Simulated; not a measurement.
# OI6YSr2, a composed functional: a self-consistent calculation at fixed positions

Program: an electronic-structure code (development build), plane waves with its own PAW datasets. The cell is a known structure type with other elements put in, at an estimated volume. It was generated, and needn't be a real material.

## Input

Lengths are in Å, energies in eV and positions fractional. Keys for the starting density, mixing and convergence are left out.

```yaml
crystal:
  lattice:
    - [0.0, 5.49926, 5.49926]
    - [5.49926, 0.0, 5.49926]
    - [5.49926, 5.49926, 0.0]
  atoms:
    - { symbol: O, position: [0.0, 0.0, 0.0] }
    - { symbol: I, position: [0.75, 0.25, 0.25] }
    - { symbol: I, position: [0.25, 0.75, 0.25] }
    - { symbol: I, position: [0.25, 0.75, 0.75] }
    - { symbol: I, position: [0.75, 0.25, 0.75] }
    - { symbol: I, position: [0.25, 0.25, 0.75] }
    - { symbol: I, position: [0.75, 0.75, 0.25] }
    - { symbol: "Y", position: [0.5, 0.5, 0.5] }
    - { symbol: Sr, position: [0.25, 0.25, 0.25] }
    - { symbol: Sr, position: [0.75, 0.75, 0.75] }
kpoints:
  mp_grid: { grid: [3, 3, 3], shift: [0.0, 0.0, 0.0] }
magnetization:
  spin_polarized: false
scf:
  occupations: { method: fermi_dirac }
  lower_state_search: "off"
hamiltonian:
  pseudopotentials: { kind: paw }
  xc: { exchange: pbe, correlation: pbe }
basis:
  ecutwfc: 420
```

## Result

- Free energy: -56587.1505 eV per cell, -5658.7151 eV per atom (its zero depends on the PAW datasets)
- Energy extrapolated to zero smearing: -56587.0562 eV per cell
- Valence electrons: 139
- k-points at the start of the run: 4
- Spin: not polarised

Electrons near each atom are the smooth valence density's integral over a sphere (radii in Å: O 0.95, I 1.40, Y 1.40, Sr 1.40). The spheres may overlap, only waves up to 11 Å⁻¹ are summed, and the values aren't ionic charges.

| Atom | Electrons |
|---|---|
| O 1 | 5.41 |
| I 2 | 15.17 |
| I 3 | 15.17 |
| I 4 | 15.17 |
| I 5 | 15.17 |
| I 6 | 15.17 |
| I 7 | 15.17 |
| Y 8 | 9.31 |
| Sr 9 | 7.84 |
| Sr 10 | 7.84 |

Long-wave Fourier components of the smooth valence density, as its integral over the cell times exp(-iG·r), in electrons:

| h k l | d, Å | Re | Im |
|---|---|---|---|
| 0 0 1 | 6.350 | -3.25 | 0.00 |
| 0 1 0 | 6.350 | -3.25 | 0.00 |
| 1 0 0 | 6.350 | -3.25 | 0.00 |
| 1 1 1 | 6.350 | -3.25 | 0.00 |
| 0 1 1 | 5.499 | 28.3 | 0.00 |
| 1 0 1 | 5.499 | 28.3 | 0.00 |
| 1 1 0 | 5.499 | 28.3 | 0.00 |
| 0 1 -1 | 3.889 | -0.94 | 0.00 |
| 1 0 -1 | 3.889 | -0.94 | 0.00 |
| 1 1 2 | 3.889 | -0.94 | 0.00 |
| 1 2 1 | 3.889 | -0.94 | 0.00 |
| 1 -1 0 | 3.889 | -0.94 | 0.00 |
| 2 1 1 | 3.889 | -0.94 | 0.00 |
| 0 1 2 | 3.316 | -1.09 | 0.00 |

This state isn't known to be the ground state.
